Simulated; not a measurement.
# LaPb3, PBE: a self-consistent calculation at fixed positions

Program: an electronic-structure code (development build), plane waves with its own PAW datasets. The cell is strained, with displaced atoms. It was generated, and needn't be a real material.

## Input

Lengths are in Å, energies in eV and positions fractional. Keys for the starting density, mixing and convergence are left out.

```yaml
crystal:
  lattice:
    - [4.898693, 0.012201, 0.008268]
    - [0.012201, 4.90048, -0.003453]
    - [0.008268, -0.003453, 4.897384]
  atoms:
    - { symbol: La, position: [0.998472, 0.953959, 0.017818] }
    - { symbol: Pb, position: [0.037054, 0.463096, 0.481097] }
    - { symbol: Pb, position: [0.509258, 0.936725, 0.499578] }
    - { symbol: Pb, position: [0.509948, 0.557197, 0.00642] }
kpoints:
  mp_grid: { grid: [4, 4, 4], shift: [0.5, 0.0, 0.0] }
magnetization:
  spin_polarized: false
scf:
  occupations: { method: fermi_dirac }
  lower_state_search: "off"
hamiltonian:
  pseudopotentials: { kind: paw }
  xc: pbe
basis:
  ecutwfc: 420
```

## Result

- Free energy: -41970.3926 eV per cell, -10492.5982 eV per atom (its zero depends on the PAW datasets)
- Energy extrapolated to zero smearing: -41970.3439 eV per cell
- Valence electrons: 53
- k-points at the start of the run: 32
- Spin: not polarised

Electrons near each atom are the smooth valence density's integral over a sphere (radii in Å: La 1.40, Pb 1.40). The spheres may overlap, only waves up to 11 Å⁻¹ are summed, and the values aren't ionic charges.

| Atom | Electrons |
|---|---|
| La 1 | 8.27 |
| Pb 2 | 12.06 |
| Pb 3 | 12.11 |
| Pb 4 | 12.14 |

Long-wave Fourier components of the smooth valence density, as its integral over the cell times exp(-iG·r), in electrons:

| h k l | d, Å | Re | Im |
|---|---|---|---|
| 0 1 0 | 4.900 | -3.75 | 7.55 |
| 1 0 0 | 4.899 | -3.83 | -1.11 |
| 0 0 1 | 4.897 | -3.55 | -2.55 |
| 1 1 0 | 3.473 | -4.17 | -4.88 |
| 1 0 1 | 3.469 | -3.60 | 0.86 |
| 0 1 -1 | 3.466 | -3.08 | 2.34 |
| 0 1 1 | 3.462 | -2.95 | 3.84 |
| 1 0 -1 | 3.458 | -3.20 | 3.24 |
| 1 -1 0 | 3.456 | -2.45 | 8.71 |
| 1 1 1 | 2.835 | 23.4 | 0.72 |
| 1 1 -1 | 2.831 | 23.3 | 0.30 |
| 1 -1 1 | 2.828 | 22.9 | -5.03 |
| 1 -1 -1 | 2.819 | 22.1 | -5.21 |
| 0 2 0 | 2.450 | 15.9 | 4.43 |

This state isn't known to be the ground state.
